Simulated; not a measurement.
# Ge4Ni2Tb2, PBE +U: a self-consistent calculation at fixed positions

Program: an electronic-structure code (development build), plane waves with its own PAW datasets. The cell matches entry 1539635 of the Crystallography Open Database, at 1.020 times its volume per atom.

## Input

Lengths are in Å, energies in eV and positions fractional. Keys for the starting density, mixing and convergence are left out.

```yaml
crystal:
  lattice:
    - [2.07294913, 8.25504925, 0.0]
    - [2.07294913, -8.25504925, 0.0]
    - [0.0, 0.0, -4.06837661]
  atoms:
    - { symbol: Ge, position: [0.4508, 0.5492, 0.75] }
    - { symbol: Ge, position: [0.5492, 0.4508, 0.25] }
    - { symbol: Ge, position: [0.7482, 0.2518, 0.75] }
    - { symbol: Ge, position: [0.2518, 0.7482, 0.25] }
    - { symbol: Ni, position: [0.3167, 0.6833, 0.75], spin: 2.0 }
    - { symbol: Ni, position: [0.6833, 0.3167, 0.25], spin: -2.0 }
    - { symbol: Tb, position: [0.105, 0.895, 0.75], spin: 6.0 }
    - { symbol: Tb, position: [0.895, 0.105, 0.25], spin: -6.0 }
kpoints:
  mp_grid: { grid: [5, 5, 5], shift: [0.5, 0.5, 0.0] }
magnetization:
  spin_polarized: true
scf:
  occupations: { method: fermi_dirac }
hamiltonian:
  pseudopotentials: { kind: paw }
  xc: pbe
  hubbard:
    projectors: all-electron-ortho-atomic
    sites:
      - { species: Ni, l: d, u_eff: 4.91 }
      - { species: Tb, l: f, u_eff: 2.15 }
basis:
  ecutwfc: 420
```

## Result

- Free energy: -48747.1995 eV per cell, -6093.3999 eV per atom (its zero depends on the PAW datasets)
- Energy extrapolated to zero smearing: -48747.1463 eV per cell
- Valence electrons: 130
- k-points at the start of the run: 63 (the crystal's symmetry wasn't imposed)
- Spin: collinear
- Total spin moment of the cell: about 0.0 μB

Electrons near each atom are the smooth valence density's integral over a sphere (radii in Å: Ge 1.40, Ni 1.38, Tb 1.40). The spheres may overlap, only waves up to 11 Å⁻¹ are summed, and the values aren't ionic charges. The spin moments are the program's own, from other spheres that don't overlap.

| Atom | Electrons | Spin moment, μB |
|---|---|---|
| Ge 1 | 13.17 | 0.01 |
| Ge 2 | 13.17 | -0.01 |
| Ge 3 | 13.25 | 0.00 |
| Ge 4 | 13.25 | 0.00 |
| Ni 5 | 18.26 | -0.01 |
| Ni 6 | 18.26 | 0.01 |
| Tb 7 | 16.82 | 5.99 |
| Tb 8 | 16.82 | -5.99 |

Long-wave Fourier components of the smooth valence density, as its integral over the cell times exp(-iG·r), in electrons:

| h k l | d, Å | Re | Im |
|---|---|---|---|
| 1 -1 0 | 8.255 | -19.3 | 0.00 |
| 2 -2 0 | 4.128 | 1.84 | 0.00 |
| 0 1 0 | 4.021 | -12.0 | 0.00 |
| 1 0 0 | 4.021 | -12.0 | 0.00 |
| 1 -1 1 | 3.649 | -8.69 | 0.00 |
| 1 -1 -1 | 3.649 | 8.69 | 0.00 |
| 1 -2 0 | 3.311 | 5.99 | 0.00 |
| 2 -1 0 | 3.311 | 5.99 | 0.00 |
| 2 -2 1 | 2.897 | 18.7 | 0.00 |
| 2 -2 -1 | 2.897 | -18.7 | 0.00 |
| 0 1 1 | 2.860 | -24.8 | 0.00 |
| 0 1 -1 | 2.860 | 24.8 | 0.01 |
| 1 0 1 | 2.860 | 24.8 | 0.00 |
| 1 0 -1 | 2.860 | -24.8 | 0.01 |

This state isn't known to be the ground state. An open f shell has many self-consistent states, and a run often ends in a higher one.
